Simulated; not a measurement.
# Zn2Al4Se8, PBE: a self-consistent calculation at fixed positions

Program: an electronic-structure code (development build), plane waves with its own PAW datasets. The cell is disordered. It was generated, and needn't be a real material.

## Input

Lengths are in Å, energies in eV and positions fractional. Keys for the starting density, mixing and convergence are left out.

```yaml
crystal:
  lattice:
    - [6.723416, 0.374545, -0.589152]
    - [0.059932, 7.796306, -0.15318]
    - [-0.523709, -1.028663, 6.478803]
  atoms:
    - { symbol: Zn, position: [0.269347, 0.698421, 0.828859] }
    - { symbol: Zn, position: [0.285145, 0.034058, 0.239526] }
    - { symbol: Al, position: [0.610585, 0.529746, 0.08166] }
    - { symbol: Al, position: [0.654894, 0.230297, 0.591411] }
    - { symbol: Se, position: [0.246785, 0.38797, 0.147871] }
    - { symbol: Se, position: [0.699974, 0.901541, 0.318137] }
    - { symbol: Se, position: [0.965214, 0.976374, 0.715525] }
    - { symbol: Se, position: [0.369463, 0.011822, 0.685256] }
    - { symbol: Se, position: [0.522933, 0.573108, 0.500985] }
    - { symbol: Se, position: [0.929791, 0.487331, 0.830215] }
    - { symbol: Se, position: [0.229755, 0.345062, 0.574816] }
    - { symbol: Se, position: [0.76184, 0.172965, 0.083285] }
    - { symbol: Al, position: [0.991945, 0.622594, 0.396504] }
    - { symbol: Al, position: [0.685511, 0.806219, 0.875727] }
kpoints:
  mp_grid: { grid: [3, 3, 3], shift: [0.0, 0.0, 0.5] }
magnetization:
  spin_polarized: false
scf:
  occupations: { method: fermi_dirac }
  lower_state_search: "off"
hamiltonian:
  pseudopotentials: { kind: paw }
  xc: pbe
basis:
  ecutwfc: 420
```

## Result

- Free energy: -52537.5346 eV per cell, -3752.6810 eV per atom (its zero depends on the PAW datasets)
- Energy extrapolated to zero smearing: -52537.3843 eV per cell
- Valence electrons: 164
- k-points at the start of the run: 14
- Spin: not polarised

Electrons near each atom are the smooth valence density's integral over a sphere (radii in Å: Zn 1.40, Al 1.40, Se 1.40). The spheres may overlap, only waves up to 11 Å⁻¹ are summed, and the values aren't ionic charges.

| Atom | Electrons |
|---|---|
| Zn 1 | 10.90 |
| Zn 2 | 10.79 |
| Al 3 | 1.69 |
| Al 4 | 1.61 |
| Se 5 | 14.73 |
| Se 6 | 14.78 |
| Se 7 | 14.78 |
| Se 8 | 14.80 |
| Se 9 | 14.81 |
| Se 10 | 14.81 |
| Se 11 | 14.79 |
| Se 12 | 14.73 |
| Al 13 | 1.64 |
| Al 14 | 1.71 |

Long-wave Fourier components of the smooth valence density, as its integral over the cell times exp(-iG·r), in electrons:

| h k l | d, Å | Re | Im |
|---|---|---|---|
| 0 1 0 | 7.671 | 5.31 | -9.94 |
| 1 0 0 | 6.653 | -3.51 | -16.3 |
| 0 0 1 | 6.389 | -8.18 | 13.8 |
| 0 1 -1 | 5.373 | 9.01 | -3.88 |
| 1 1 0 | 5.116 | -12.5 | 4.53 |
| 1 0 -1 | 5.043 | 5.98 | -9.21 |
| 1 -1 0 | 4.941 | 7.31 | 22.3 |
| 1 1 -1 | 4.560 | -4.11 | -4.29 |
| 0 1 1 | 4.548 | -13.0 | -15.1 |
| 1 0 1 | 4.269 | 30.5 | 27.3 |
| 1 -1 -1 | 3.936 | -49.2 | 12.0 |
| 1 -1 1 | 3.881 | -16.7 | -13.5 |
| 0 2 0 | 3.836 | 38.7 | 8.53 |
| 1 1 1 | 3.596 | 20.3 | 17.0 |

This state isn't known to be the ground state.
